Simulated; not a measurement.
# Rh4Sn4Se4, a composed functional: a self-consistent calculation at fixed positions

Program: an electronic-structure code (development build), plane waves with its own PAW datasets. The cell is a known structure type with other elements put in, at an estimated volume. It was generated, and needn't be a real material.

## Input

Lengths are in Å, energies in eV and positions fractional. Keys for the starting density, mixing and convergence are left out.

```yaml
crystal:
  lattice:
    - [6.152116, 0.0, 0.0]
    - [0.0, 6.152116, 0.0]
    - [0.0, 0.0, 6.152116]
  atoms:
    - { symbol: Rh, position: [0.2539, 0.7461, 0.2461] }
    - { symbol: Rh, position: [0.2461, 0.2539, 0.7461] }
    - { symbol: Rh, position: [0.7539, 0.7539, 0.7539] }
    - { symbol: Rh, position: [0.7461, 0.2461, 0.2539] }
    - { symbol: Sn, position: [0.12677, 0.12677, 0.12677] }
    - { symbol: Sn, position: [0.37323, 0.87323, 0.62677] }
    - { symbol: Sn, position: [0.62677, 0.37323, 0.87323] }
    - { symbol: Sn, position: [0.87323, 0.62677, 0.37323] }
    - { symbol: Se, position: [0.63232, 0.86768, 0.13232] }
    - { symbol: Se, position: [0.86768, 0.13232, 0.63232] }
    - { symbol: Se, position: [0.13232, 0.63232, 0.86768] }
    - { symbol: Se, position: [0.36768, 0.36768, 0.36768] }
kpoints:
  mp_grid: { grid: [3, 3, 3], shift: [0.0, 0.0, 0.0] }
magnetization:
  spin_polarized: false
scf:
  occupations: { method: fermi_dirac }
  lower_state_search: "off"
hamiltonian:
  pseudopotentials: { kind: paw }
  xc: { exchange: pbe, correlation: pbe }
basis:
  ecutwfc: 420
```

## Result

- Free energy: -71588.6313 eV per cell, -5965.7193 eV per atom (its zero depends on the PAW datasets)
- Energy extrapolated to zero smearing: -71588.4888 eV per cell
- Valence electrons: 188
- k-points at the start of the run: 4
- Spin: not polarised

Electrons near each atom are the smooth valence density's integral over a sphere (radii in Å: Rh 1.40, Sn 1.40, Se 1.40). The spheres may overlap, only waves up to 11 Å⁻¹ are summed, and the values aren't ionic charges.

| Atom | Electrons |
|---|---|
| Rh 1 | 16.50 |
| Rh 2 | 16.50 |
| Rh 3 | 16.50 |
| Rh 4 | 16.50 |
| Sn 5 | 12.40 |
| Sn 6 | 12.40 |
| Sn 7 | 12.40 |
| Sn 8 | 12.40 |
| Se 9 | 15.15 |
| Se 10 | 15.15 |
| Se 11 | 15.15 |
| Se 12 | 15.15 |

Long-wave Fourier components of the smooth valence density, as its integral over the cell times exp(-iG·r), in electrons:

| h k l | d, Å | Re | Im |
|---|---|---|---|
| 0 1 1 | 4.350 | 0.00 | 6.30 |
| 0 1 -1 | 4.350 | 0.00 | 6.30 |
| 1 0 1 | 4.350 | 0.00 | 6.30 |
| 1 0 -1 | 4.350 | 0.00 | -6.30 |
| 1 1 0 | 4.350 | 0.00 | 6.30 |
| 1 -1 0 | 4.350 | 0.00 | 6.30 |
| 1 1 1 | 3.552 | -2.01 | -15.8 |
| 1 1 -1 | 3.552 | -2.01 | 15.8 |
| 1 -1 1 | 3.552 | -2.01 | 15.8 |
| 1 -1 -1 | 3.552 | -2.01 | -15.8 |
| 0 0 2 | 3.076 | -48.6 | 0.00 |
| 0 2 0 | 3.076 | -48.6 | 0.00 |
| 2 0 0 | 3.076 | -48.6 | 0.00 |
| 0 1 2 | 2.751 | 0.00 | -48.4 |

This state isn't known to be the ground state.
